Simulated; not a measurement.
# Y2B2O7, a composed functional: a self-consistent calculation at fixed positions

Program: an electronic-structure code (development build), plane waves with its own PAW datasets. The cell is a known structure type with other elements put in, then strained and with its atoms displaced. It was generated, and needn't be a real material.

## Input

Lengths are in Å, energies in eV and positions fractional. Keys for the starting density, mixing and convergence are left out.

```yaml
crystal:
  lattice:
    - [3.333207, 4.330987, 0.070757]
    - [3.376826, -4.36442, -0.002948]
    - [0.890947, -0.04266, -4.402727]
  atoms:
    - { symbol: "Y", position: [0.307227, 0.699204, 0.991151] }
    - { symbol: "Y", position: [0.698074, 0.310107, 0.003754] }
    - { symbol: B, position: [0.221555, 0.220206, 0.580554] }
    - { symbol: B, position: [0.784159, 0.785052, 0.40983] }
    - { symbol: O, position: [0.002588, 0.998429, 0.502909] }
    - { symbol: O, position: [0.378877, 0.380649, 0.278043] }
    - { symbol: O, position: [0.61974, 0.621237, 0.705515] }
    - { symbol: O, position: [0.375892, 0.084415, 0.786846] }
    - { symbol: O, position: [0.912557, 0.611239, 0.215403] }
    - { symbol: O, position: [0.618249, 0.923882, 0.212337] }
    - { symbol: O, position: [0.093154, 0.387601, 0.768968] }
kpoints:
  mp_grid: { grid: [4, 4, 4], shift: [0.0, 0.5, 0.5] }
magnetization:
  spin_polarized: false
scf:
  occupations: { method: gaussian, width: 0.1211 }
  lower_state_search: "off"
hamiltonian:
  pseudopotentials: { kind: paw }
  xc: { exchange: rpbe, correlation: pbe }
basis:
  ecutwfc: 420
```

## Result

- Free energy: -12017.8258 eV per cell, -1092.5296 eV per atom (its zero depends on the PAW datasets)
- Energy extrapolated to zero smearing: -12017.7767 eV per cell
- Valence electrons: 70
- k-points at the start of the run: 32
- Spin: not polarised

Electrons near each atom are the smooth valence density's integral over a sphere (radii in Å: Y 1.40, B 1.15, O 0.95). The spheres may overlap, only waves up to 11 Å⁻¹ are summed, and the values aren't ionic charges.

| Atom | Electrons |
|---|---|
| Y 1 | 9.24 |
| Y 2 | 9.25 |
| B 3 | 3.91 |
| B 4 | 3.75 |
| O 5 | 5.69 |
| O 6 | 5.76 |
| O 7 | 5.75 |
| O 8 | 5.77 |
| O 9 | 5.74 |
| O 10 | 5.76 |
| O 11 | 5.74 |

Long-wave Fourier components of the smooth valence density, as its integral over the cell times exp(-iG·r), in electrons:

| h k l | d, Å | Re | Im |
|---|---|---|---|
| 0 1 0 | 5.268 | -6.06 | -0.03 |
| 1 0 0 | 5.236 | -5.92 | -0.36 |
| 0 0 1 | 4.411 | 8.30 | 0.20 |
| 1 -1 0 | 4.347 | 1.87 | -0.25 |
| 0 1 1 | 3.687 | -2.05 | 0.01 |
| 1 0 1 | 3.632 | -1.06 | 0.23 |
| 1 1 0 | 3.295 | -4.25 | -0.27 |
| 1 0 -1 | 3.163 | -14.1 | -0.04 |
| 0 1 -1 | 3.142 | -11.4 | 0.05 |
| 1 -1 -1 | 3.123 | -17.9 | -0.77 |
| 1 -1 1 | 3.070 | -18.4 | -0.11 |
| 1 1 1 | 2.916 | 16.4 | 0.22 |
| 1 -2 0 | 2.659 | 4.78 | 0.30 |
| 2 -1 0 | 2.647 | 4.83 | -0.63 |

This state isn't known to be the ground state.
